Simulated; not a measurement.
# Si4O8, r2SCAN: a self-consistent calculation at fixed positions

Program: an electronic-structure code (development build), plane waves with its own PAW datasets. The cell is strained, with displaced atoms. It was generated, and needn't be a real material.

## Input

Lengths are in Å, energies in eV and positions fractional. Keys for the starting density, mixing and convergence are left out.

```yaml
crystal:
  lattice:
    - [4.720695, 0.086889, -0.0128]
    - [-1.173583, 4.19785, -0.053035]
    - [-0.373861, -0.27692, 5.920529]
  atoms:
    - { symbol: Si, position: [0.913574, 0.903826, 0.081813] }
    - { symbol: Si, position: [0.043676, 0.67399, 0.550836] }
    - { symbol: Si, position: [0.302247, 0.490108, 0.150689] }
    - { symbol: Si, position: [0.565227, 0.178706, 0.804803] }
    - { symbol: O, position: [0.819945, 0.74867, 0.33057] }
    - { symbol: O, position: [0.301092, 0.536519, 0.433662] }
    - { symbol: O, position: [0.216677, 0.011799, 0.665848] }
    - { symbol: O, position: [0.00734, 0.234641, 0.141804] }
    - { symbol: O, position: [0.680614, 0.861778, 0.882604] }
    - { symbol: O, position: [0.538639, 0.330459, 0.041537] }
    - { symbol: O, position: [0.235146, 0.765629, 0.043401] }
    - { symbol: O, position: [0.808054, 0.408503, 0.71674] }
kpoints:
  mp_grid: { grid: [4, 4, 3], shift: [0.5, 0.5, 0.5] }
magnetization:
  spin_polarized: false
scf:
  occupations: { method: fermi_dirac }
  lower_state_search: "off"
hamiltonian:
  pseudopotentials: { kind: paw }
  xc: r2scan
basis:
  ecutwfc: 500
```

## Result

- Free energy: -7112.7374 eV per cell, -592.7281 eV per atom (its zero depends on the PAW datasets)
- Energy extrapolated to zero smearing: -7112.7374 eV per cell
- Valence electrons: 64
- k-points at the start of the run: 24
- Spin: not polarised

Electrons near each atom are the smooth valence density's integral over a sphere (radii in Å: Si 1.40, O 0.95). The spheres may overlap, only waves up to 11 Å⁻¹ are summed, and the values aren't ionic charges.

| Atom | Electrons |
|---|---|
| Si 1 | 8.04 |
| Si 2 | 6.22 |
| Si 3 | 8.30 |
| Si 4 | 7.71 |
| O 5 | 5.93 |
| O 6 | 5.96 |
| O 7 | 5.95 |
| O 8 | 6.29 |
| O 9 | 6.10 |
| O 10 | 6.11 |
| O 11 | 6.08 |
| O 12 | 6.06 |

Long-wave Fourier components of the smooth valence density, as its integral over the cell times exp(-iG·r), in electrons:

| h k l | d, Å | Re | Im |
|---|---|---|---|
| 0 0 1 | 5.915 | 8.91 | -0.63 |
| 1 0 0 | 4.556 | 3.22 | -0.55 |
| 0 1 0 | 4.212 | -2.77 | 3.43 |
| 1 0 -1 | 3.756 | -0.20 | 7.71 |
| 1 -1 0 | 3.581 | 1.44 | -1.74 |
| 0 1 -1 | 3.530 | 1.96 | -8.75 |
| 1 0 1 | 3.479 | -7.54 | -0.19 |
| 0 1 1 | 3.339 | 6.81 | 1.90 |
| 1 -1 -1 | 3.080 | -9.76 | 7.54 |
| 1 -1 1 | 3.047 | 5.06 | -4.86 |
| 0 0 2 | 2.958 | 1.92 | -4.51 |
| 1 1 0 | 2.762 | 3.68 | -0.56 |
| 1 1 -1 | 2.590 | -3.77 | 1.61 |
| 1 0 -2 | 2.576 | 1.49 | -2.79 |

This state isn't known to be the ground state.
